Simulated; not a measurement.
# Na4Cl8Ag2, r2SCAN: a self-consistent calculation at fixed positions

Program: an electronic-structure code (development build), plane waves with its own PAW datasets. The cell is a known structure type with other elements put in, at an estimated volume, with no exact symmetry. It was generated, and needn't be a real material.

## Input

Lengths are in Å, energies in eV and positions fractional. Keys for the starting density, mixing and convergence are left out.

```yaml
crystal:
  lattice:
    - [4.16325311, 0.01663376, 0.04016519]
    - [0.04892503, 11.64242907, 0.04919801]
    - [-0.24543903, 0.02825943, 7.1409731]
  atoms:
    - { symbol: Na, position: [0.517554, 0.171118, 0.39697] }
    - { symbol: Na, position: [0.475134, 0.681538, 0.121487] }
    - { symbol: Na, position: [0.496789, 0.826528, 0.602977] }
    - { symbol: Na, position: [0.533273, 0.30826, 0.897837] }
    - { symbol: Cl, position: [0.023737, 0.18856, 0.125241] }
    - { symbol: Cl, position: [0.961297, 0.686646, 0.382921] }
    - { symbol: Cl, position: [0.971469, 0.799604, 0.869091] }
    - { symbol: Cl, position: [0.969433, 0.312637, 0.597691] }
    - { symbol: Ag, position: [0.018659, 0.998851, 0.986512] }
    - { symbol: Ag, position: [0.012297, 0.503261, 0.493976] }
    - { symbol: Cl, position: [0.471698, 0.952442, 0.252842] }
    - { symbol: Cl, position: [0.589414, 0.433978, 0.250737] }
    - { symbol: Cl, position: [0.548403, 0.050966, 0.768083] }
    - { symbol: Cl, position: [0.452671, 0.538636, 0.74435] }
kpoints:
  mp_grid: { grid: [4, 2, 3], shift: [0.5, 0.0, 0.0] }
magnetization:
  spin_polarized: false
scf:
  occupations: { method: fermi_dirac }
  lower_state_search: "off"
hamiltonian:
  pseudopotentials: { kind: paw }
  xc: r2scan
basis:
  ecutwfc: 500
```

## Result

- Free energy: -29849.6446 eV per cell, -2132.1175 eV per atom (its zero depends on the PAW datasets)
- Energy extrapolated to zero smearing: -29849.5200 eV per cell
- Valence electrons: 130
- k-points at the start of the run: 12
- Spin: not polarised

Electrons near each atom are the smooth valence density's integral over a sphere (radii in Å: Na 1.40, Cl 1.28, Ag 1.40). The spheres may overlap, only waves up to 11 Å⁻¹ are summed, and the values aren't ionic charges.

| Atom | Electrons |
|---|---|
| Na 1 | 8.19 |
| Na 2 | 8.16 |
| Na 3 | 8.18 |
| Na 4 | 8.16 |
| Cl 5 | 6.24 |
| Cl 6 | 6.29 |
| Cl 7 | 6.23 |
| Cl 8 | 6.25 |
| Ag 9 | 17.92 |
| Ag 10 | 18.05 |
| Cl 11 | 6.19 |
| Cl 12 | 6.17 |
| Cl 13 | 6.21 |
| Cl 14 | 6.17 |

Long-wave Fourier components of the smooth valence density, as its integral over the cell times exp(-iG·r), in electrons:

| h k l | d, Å | Re | Im |
|---|---|---|---|
| 0 1 0 | 11.642 | 0.97 | -0.73 |
| 0 0 1 | 7.143 | -1.33 | -0.45 |
| 0 1 1 | 6.111 | 29.7 | 1.24 |
| 0 1 -1 | 6.066 | 30.6 | -3.02 |
| 0 2 0 | 5.821 | 14.9 | -0.56 |
| 0 2 1 | 4.531 | -12.6 | 1.21 |
| 0 2 -1 | 4.494 | 10.7 | -1.66 |
| 1 0 0 | 4.162 | 1.45 | 2.23 |
| 1 1 0 | 3.930 | 1.34 | -0.48 |
| 1 -1 0 | 3.909 | -6.05 | -2.60 |
| 0 3 0 | 3.881 | 0.28 | -0.13 |
| 1 0 -1 | 3.635 | 0.01 | -2.61 |
| 0 0 2 | 3.571 | 18.0 | 4.26 |
| 1 0 1 | 3.558 | -0.50 | -1.12 |

This state isn't known to be the ground state.
